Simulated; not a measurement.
# SSm, PBE +U: a self-consistent calculation at fixed positions

Program: an electronic-structure code (development build), plane waves with its own PAW datasets. The cell is a known structure type with other elements put in, then strained and with its atoms displaced. It was generated, and needn't be a real material.

## Input

Lengths are in Å, energies in eV and positions fractional. Keys for the starting density, mixing and convergence are left out.

```yaml
crystal:
  lattice:
    - [0.00079, 2.796416, 2.795404]
    - [2.795995, 0.000237, 2.795957]
    - [2.795641, 2.796615, 0.000591]
  atoms:
    - { symbol: S, position: [0.509891, 0.497316, 0.490565] }
    - { symbol: Sm, position: [0.020805, 0.988359, 0.001215] }
kpoints:
  mp_grid: { grid: [6, 6, 6], shift: [0.0, 0.0, 0.0] }
magnetization:
  spin_polarized: true
scf:
  occupations: { method: fermi_dirac }
hamiltonian:
  pseudopotentials: { kind: paw }
  xc: pbe
  hubbard:
    projectors: all-electron-ortho-atomic
    sites: [{ species: Sm, l: f, u_eff: 3.36 }]
basis:
  ecutwfc: 420
```

## Result

- Free energy: -9150.1667 eV per cell, -4575.0833 eV per atom (its zero depends on the PAW datasets)
- Energy extrapolated to zero smearing: -9150.1517 eV per cell
- Valence electrons: 22
- k-points at the start of the run: 112
- Spin: collinear
- Total spin moment of the cell: about 5.9 μB

Electrons near each atom are the smooth valence density's integral over a sphere (radii in Å: S 1.32, Sm 1.40). The spheres may overlap, only waves up to 11 Å⁻¹ are summed, and the values aren't ionic charges. The spin moments are the program's own, from other spheres that don't overlap.

| Atom | Electrons | Spin moment, μB |
|---|---|---|
| S 1 | 5.53 | -0.06 |
| Sm 2 | 13.92 | 5.63 |

Eigenvalues of the Hubbard occupation matrices (spin up; spin down):

- Sm 2 4f: 0.00 0.93 0.93 0.93 0.98 0.98 0.98; 0.00 0.00 0.00 0.00 0.01 0.01 0.01

Long-wave Fourier components of the smooth valence density, as its integral over the cell times exp(-iG·r), in electrons:

| h k l | d, Å | Re | Im |
|---|---|---|---|
| 1 1 1 | 3.229 | 6.37 | -0.66 |
| 0 1 0 | 3.228 | 6.36 | 0.64 |
| 0 0 1 | 3.228 | 6.39 | -0.25 |
| 1 0 0 | 3.228 | 6.31 | -1.04 |
| 1 0 1 | 2.796 | 10.5 | -1.14 |
| 0 1 1 | 2.795 | 10.6 | 0.72 |
| 1 1 0 | 2.795 | 10.6 | -0.58 |
| 1 1 2 | 1.977 | 5.82 | -0.31 |
| 1 2 1 | 1.977 | 5.83 | 0.06 |
| 2 1 1 | 1.977 | 5.73 | -1.02 |
| 0 1 -1 | 1.977 | 5.81 | 0.38 |
| 1 -1 0 | 1.977 | 5.72 | -1.09 |
| 1 0 -1 | 1.976 | 5.78 | -0.71 |
| 2 1 2 | 1.686 | 3.42 | -0.75 |

This state isn't known to be the ground state. An open f shell has many self-consistent states, and a run often ends in a higher one.
